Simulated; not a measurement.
# S4Nb2Na2, r2SCAN with spin-orbit coupling: a self-consistent calculation at fixed positions

Program: an electronic-structure code (development build), plane waves with its own PAW datasets. The cell is a known structure type with other elements put in, at an estimated volume. It was generated, and needn't be a real material.

## Input

Lengths are in Å, energies in eV and positions fractional. Keys for the starting density, mixing and convergence are left out.

```yaml
crystal:
  lattice:
    - [1.687772, 2.923303, 0.0]
    - [-1.687772, 2.923303, 0.0]
    - [0.0, 0.0, 14.921925]
  atoms:
    - { symbol: S, position: [0.3333, 0.3334, 0.141] }
    - { symbol: S, position: [0.6666, 0.6667, 0.641] }
    - { symbol: S, position: [0.3333, 0.3334, 0.359] }
    - { symbol: S, position: [0.6667, 0.6667, 0.859] }
    - { symbol: Nb, position: [0.0, 0.0, 0.25], spin: 1, spin_axis: [0.0, 0.0, 1.0] }
    - { symbol: Nb, position: [0.0, 0.0, 0.75], spin: 1, spin_axis: [0.0, 0.0, 1.0] }
    - { symbol: Na, position: [0.0, 0.0, 0.0] }
    - { symbol: Na, position: [0.0, 0.0, 0.5] }
kpoints:
  mp_grid: { grid: [6, 6, 2], shift: [0.0, 0.0, 0.5] }
magnetization:
  noncollinear: true
  spin_orbit: true
scf:
  occupations: { method: fermi_dirac }
hamiltonian:
  pseudopotentials: { kind: paw_fr }
  xc: r2scan
basis:
  ecutwfc: 500
```

## Result

- Free energy: -15726.9250 eV per cell, -1965.8656 eV per atom (its zero depends on the PAW datasets)
- Energy extrapolated to zero smearing: -15726.9231 eV per cell
- Valence electrons: 68
- k-points at the start of the run: 42
- Spin: spinor wavefunctions, with every site's spin moment under 0.01 μB

Electrons near each atom are the smooth valence density's integral over a sphere (radii in Å: S 1.32, Nb 1.40, Na 1.40). The spheres may overlap, only waves up to 11 Å⁻¹ are summed, and the values aren't ionic charges.

| Atom | Electrons |
|---|---|
| S 1 | 5.50 |
| S 2 | 5.50 |
| S 3 | 5.50 |
| S 4 | 5.50 |
| Nb 5 | 11.31 |
| Nb 6 | 11.31 |
| Na 7 | 8.30 |
| Na 8 | 8.30 |

Long-wave Fourier components of the smooth valence density, as its integral over the cell times exp(-iG·r), in electrons:

| h k l | d, Å | Re | Im |
|---|---|---|---|
| 0 0 2 | 7.461 | -10.5 | 0.00 |
| 0 0 4 | 3.731 | 17.6 | 0.00 |
| 0 1 0 | 2.923 | 21.2 | 0.00 |
| 1 1 0 | 2.923 | 21.2 | 0.00 |
| 1 0 0 | 2.923 | 21.2 | 0.00 |
| 0 1 1 | 2.869 | -6.51 | 0.00 |
| 0 1 -1 | 2.869 | 6.51 | 0.00 |
| 1 0 1 | 2.869 | -6.51 | 0.00 |
| 1 0 -1 | 2.869 | 6.51 | 0.00 |
| 1 1 1 | 2.869 | 6.51 | 0.00 |
| 1 1 -1 | 2.869 | -6.51 | 0.00 |
| 0 1 2 | 2.722 | 1.71 | 0.00 |
| 0 1 -2 | 2.722 | 1.71 | 0.00 |
| 1 0 2 | 2.722 | 1.71 | 0.00 |

This state isn't known to be the ground state.
